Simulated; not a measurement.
# Cu6P2Se8, r2SCAN: a self-consistent calculation at fixed positions

Program: an electronic-structure code (development build), plane waves with its own PAW datasets. The cell is a slab in vacuum. It was generated, and needn't be a real material.

## Input

Lengths are in Å, energies in eV and positions fractional. Keys for the starting density, mixing and convergence are left out.

```yaml
crystal:
  lattice:
    - [10.08663, 0.0, 0.0]
    - [0.110993, 6.416129, 0.0]
    - [0.0, 0.0, 19.8103605]
  atoms:
    - { symbol: Cu, position: [0.64172, 0.521702, 0.59307017] }
    - { symbol: Cu, position: [0.20885, 0.963896, 0.54589809] }
    - { symbol: Cu, position: [0.840323, 0.98471, 0.60818162] }
    - { symbol: Cu, position: [0.011662, 0.48123, 0.53194197] }
    - { symbol: Cu, position: [0.560569, 0.031611, 0.48233845] }
    - { symbol: Cu, position: [0.71796, 0.521316, 0.39181839] }
    - { symbol: P, position: [0.924663, 0.006169, 0.4249803] }
    - { symbol: P, position: [0.352845, 0.505945, 0.4680006] }
    - { symbol: Se, position: [0.928499, 0.397025, 0.42195768] }
    - { symbol: Se, position: [0.330942, 0.880172, 0.47418858] }
    - { symbol: Se, position: [0.609966, 0.870045, 0.58540507] }
    - { symbol: Se, position: [0.1932, 0.379964, 0.54572664] }
    - { symbol: Se, position: [0.861785, 0.387003, 0.60529243] }
    - { symbol: Se, position: [0.998396, 0.864431, 0.52184881] }
    - { symbol: Se, position: [0.566799, 0.386822, 0.48969444] }
    - { symbol: Se, position: [0.723596, 0.899369, 0.39594483] }
kpoints:
  mp_grid: { grid: [2, 3, 1], shift: [0.0, 0.0, 0.0] }
magnetization:
  spin_polarized: false
scf:
  occupations: { method: fermi_dirac }
hamiltonian:
  pseudopotentials: { kind: paw }
  xc: r2scan
basis:
  ecutwfc: 500
efield:
  axis: 3
  dipole_correction: true
```

## Result

- Free energy: -85126.2063 eV per cell, -5320.3879 eV per atom (its zero depends on the PAW datasets)
- Energy extrapolated to zero smearing: -85126.0370 eV per cell
- Valence electrons: 252
- k-points at the start of the run: 4
- Spin: not polarised

Electrons near each atom are the smooth valence density's integral over a sphere (radii in Å: Cu 1.40, P 1.39, Se 1.40). The spheres may overlap, only waves up to 11 Å⁻¹ are summed, and the values aren't ionic charges.

| Atom | Electrons |
|---|---|
| Cu 1 | 18.53 |
| Cu 2 | 19.04 |
| Cu 3 | 18.21 |
| Cu 4 | 19.40 |
| Cu 5 | 18.61 |
| Cu 6 | 18.33 |
| P 7 | 4.50 |
| P 8 | 4.35 |
| Se 9 | 14.97 |
| Se 10 | 15.48 |
| Se 11 | 15.08 |
| Se 12 | 15.50 |
| Se 13 | 15.10 |
| Se 14 | 15.24 |
| Se 15 | 15.16 |
| Se 16 | 15.11 |

Long-wave Fourier components of the smooth valence density, as the integral over the cell of the density times exp(-iG·r), in electrons:

| h k l | d, Å | Re | Im |
|---|---|---|---|
| 0 0 1 | 19.810 | -224 | 18.1 |
| 1 0 0 | 10.085 | 10.6 | 56.0 |
| 0 0 2 | 9.905 | 153 | -31.2 |
| 1 0 1 | 8.988 | -6.06 | -31.1 |
| 1 0 -1 | 8.988 | -10.6 | -47.9 |
| 1 0 2 | 7.067 | -2.64 | -16.9 |
| 1 0 -2 | 7.067 | 8.18 | 13.1 |
| 0 0 3 | 6.604 | -67.1 | 36.4 |
| 0 1 0 | 6.416 | -2.82 | 7.21 |
| 0 1 1 | 6.104 | 2.37 | -1.02 |
| 0 1 -1 | 6.104 | -1.14 | -10.5 |
| 1 0 3 | 5.524 | 13.5 | 66.8 |
| 1 0 -3 | 5.524 | -5.97 | 28.3 |
| 1 1 0 | 5.456 | -17.5 | -30.2 |

This state isn't known to be the ground state.
